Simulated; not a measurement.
# Tm4Pb2Pd4, a composed functional: a self-consistent calculation at fixed positions

Program: an electronic-structure code (development build), plane waves with its own PAW datasets. The cell matches entry 1532879 of the Crystallography Open Database, at 0.974 times its volume per atom.

## Input

Lengths are in Å, energies in eV and positions fractional. Keys for the starting density, mixing and convergence are left out.

```yaml
crystal:
  lattice:
    - [7.63428083, 0.0, 0.0]
    - [0.0, 7.63428083, 0.0]
    - [0.0, 0.0, 3.55838903]
  atoms:
    - { symbol: Tm, position: [0.1716, 0.6716, 0.5] }
    - { symbol: Tm, position: [0.3284, 0.1716, 0.5] }
    - { symbol: Tm, position: [0.8284, 0.3284, 0.5] }
    - { symbol: Tm, position: [0.6716, 0.8284, 0.5] }
    - { symbol: Pb, position: [0.0, 0.0, 0.0] }
    - { symbol: Pb, position: [0.5, 0.5, 0.0] }
    - { symbol: Pd, position: [0.3706, 0.8706, 0.0] }
    - { symbol: Pd, position: [0.1294, 0.3706, 0.0] }
    - { symbol: Pd, position: [0.6294, 0.1294, 0.0] }
    - { symbol: Pd, position: [0.8706, 0.6294, 0.0] }
kpoints:
  mp_grid: { grid: [3, 3, 5], shift: [0.0, 0.0, 0.0] }
magnetization:
  spin_polarized: false
scf:
  occupations: { method: cold, width: 0.0201 }
  lower_state_search: "off"
hamiltonian:
  pseudopotentials: { kind: paw }
  xc: { exchange: rpbe, correlation: vwn5 }
basis:
  ecutwfc: 420
```

## Result

- Free energy: -104193.4197 eV per cell, -10419.3420 eV per atom (its zero depends on the PAW datasets)
- Energy extrapolated to zero smearing: -104193.4266 eV per cell
- Valence electrons: 192
- k-points at the start of the run: 9
- Spin: not polarised

Electrons near each atom are the smooth valence density's integral over a sphere (radii in Å: Tm 1.40, Pb 1.40, Pd 1.40). The spheres may overlap, only waves up to 11 Å⁻¹ are summed, and the values aren't ionic charges.

| Atom | Electrons |
|---|---|
| Tm 1 | 21.03 |
| Tm 2 | 21.03 |
| Tm 3 | 21.03 |
| Tm 4 | 21.03 |
| Pb 5 | 12.18 |
| Pb 6 | 12.18 |
| Pd 7 | 17.44 |
| Pd 8 | 17.44 |
| Pd 9 | 17.44 |
| Pd 10 | 17.44 |

Long-wave Fourier components of the smooth valence density, as its integral over the cell times exp(-iG·r), in electrons:

| h k l | d, Å | Re | Im |
|---|---|---|---|
| 1 1 0 | 5.398 | -25.0 | 0.00 |
| 1 -1 0 | 5.398 | -25.0 | 0.00 |
| 0 2 0 | 3.817 | -23.9 | 0.00 |
| 2 0 0 | 3.817 | -23.9 | 0.00 |
| 0 0 1 | 3.558 | 1.42 | 0.00 |
| 1 2 0 | 3.414 | -12.5 | 0.00 |
| 1 -2 0 | 3.414 | 12.5 | 0.00 |
| 2 1 0 | 3.414 | 12.5 | 0.00 |
| 2 -1 0 | 3.414 | -12.5 | 0.00 |
| 1 1 1 | 2.971 | 7.02 | 0.00 |
| 1 1 -1 | 2.971 | 7.02 | 0.00 |
| 1 -1 1 | 2.971 | 7.02 | 0.00 |
| 1 -1 -1 | 2.971 | 7.02 | 0.00 |
| 2 2 0 | 2.699 | 31.6 | 0.00 |

This state isn't known to be the ground state.
